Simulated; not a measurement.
# Pb2O2Sr6, r2SCAN: a self-consistent calculation at fixed positions

Program: an electronic-structure code (development build), plane waves with its own PAW datasets. The cell is strained, with displaced atoms. It was generated, and needn't be a real material.

## Input

Lengths are in Å, energies in eV and positions fractional. Keys for the starting density, mixing and convergence are left out.

```yaml
crystal:
  lattice:
    - [10.55631, -0.074635, 0.097334]
    - [-0.037317, 5.268585, 0.009194]
    - [0.048667, 0.009194, 5.251046]
  atoms:
    - { symbol: Pb, position: [0.010149, 0.994919, 0.981501] }
    - { symbol: Pb, position: [0.504183, 0.995878, 0.988446] }
    - { symbol: O, position: [0.256516, 0.498404, 0.514226] }
    - { symbol: O, position: [0.741576, 0.489766, 0.471608] }
    - { symbol: Sr, position: [0.982192, 0.497647, 0.528756] }
    - { symbol: Sr, position: [0.505689, 0.484964, 0.490585] }
    - { symbol: Sr, position: [0.24781, 0.994429, 0.520289] }
    - { symbol: Sr, position: [0.743032, 0.99472, 0.511333] }
    - { symbol: Sr, position: [0.234551, 0.486888, 0.96914] }
    - { symbol: Sr, position: [0.755417, 0.49495, 0.02208] }
kpoints:
  mp_grid: { grid: [2, 4, 4], shift: [0.5, 0.0, 0.5] }
magnetization:
  spin_polarized: false
scf:
  occupations: { method: fermi_dirac }
  lower_state_search: "off"
hamiltonian:
  pseudopotentials: { kind: paw }
  xc: r2scan
basis:
  ecutwfc: 500
```

## Result

- Free energy: -46320.4593 eV per cell, -4632.0459 eV per atom (its zero depends on the PAW datasets)
- Energy extrapolated to zero smearing: -46320.4554 eV per cell
- Valence electrons: 100
- k-points at the start of the run: 16
- Spin: not polarised

Electrons near each atom are the smooth valence density's integral over a sphere (radii in Å: Pb 1.40, O 0.95, Sr 1.40). The spheres may overlap, only waves up to 11 Å⁻¹ are summed, and the values aren't ionic charges.

| Atom | Electrons |
|---|---|
| Pb 1 | 12.15 |
| Pb 2 | 12.12 |
| O 3 | 5.62 |
| O 4 | 5.67 |
| Sr 5 | 8.03 |
| Sr 6 | 8.04 |
| Sr 7 | 8.02 |
| Sr 8 | 8.03 |
| Sr 9 | 8.06 |
| Sr 10 | 8.07 |

Long-wave Fourier components of the smooth valence density, as the integral over the cell of the density times exp(-iG·r), in electrons:

| h k l | d, Å | Re | Im |
|---|---|---|---|
| 1 0 0 | 10.554 | 0.24 | 0.86 |
| 2 0 0 | 5.277 | -3.13 | -2.84 |
| 0 1 0 | 5.268 | -2.97 | -0.89 |
| 0 0 1 | 5.250 | -3.03 | 4.38 |
| 1 -1 0 | 4.741 | -0.59 | -1.98 |
| 1 0 1 | 4.736 | 5.81 | 1.00 |
| 1 1 0 | 4.687 | -0.54 | -0.84 |
| 1 0 -1 | 4.667 | -2.38 | -3.42 |
| 2 0 1 | 3.757 | 17.6 | -1.00 |
| 2 -1 0 | 3.755 | 17.4 | -2.91 |
| 0 1 1 | 3.726 | 17.1 | 2.83 |
| 0 1 -1 | 3.712 | 17.2 | -1.83 |
| 2 1 0 | 3.702 | 17.1 | -1.79 |
| 2 0 -1 | 3.688 | 17.1 | -3.82 |

This state isn't known to be the ground state.
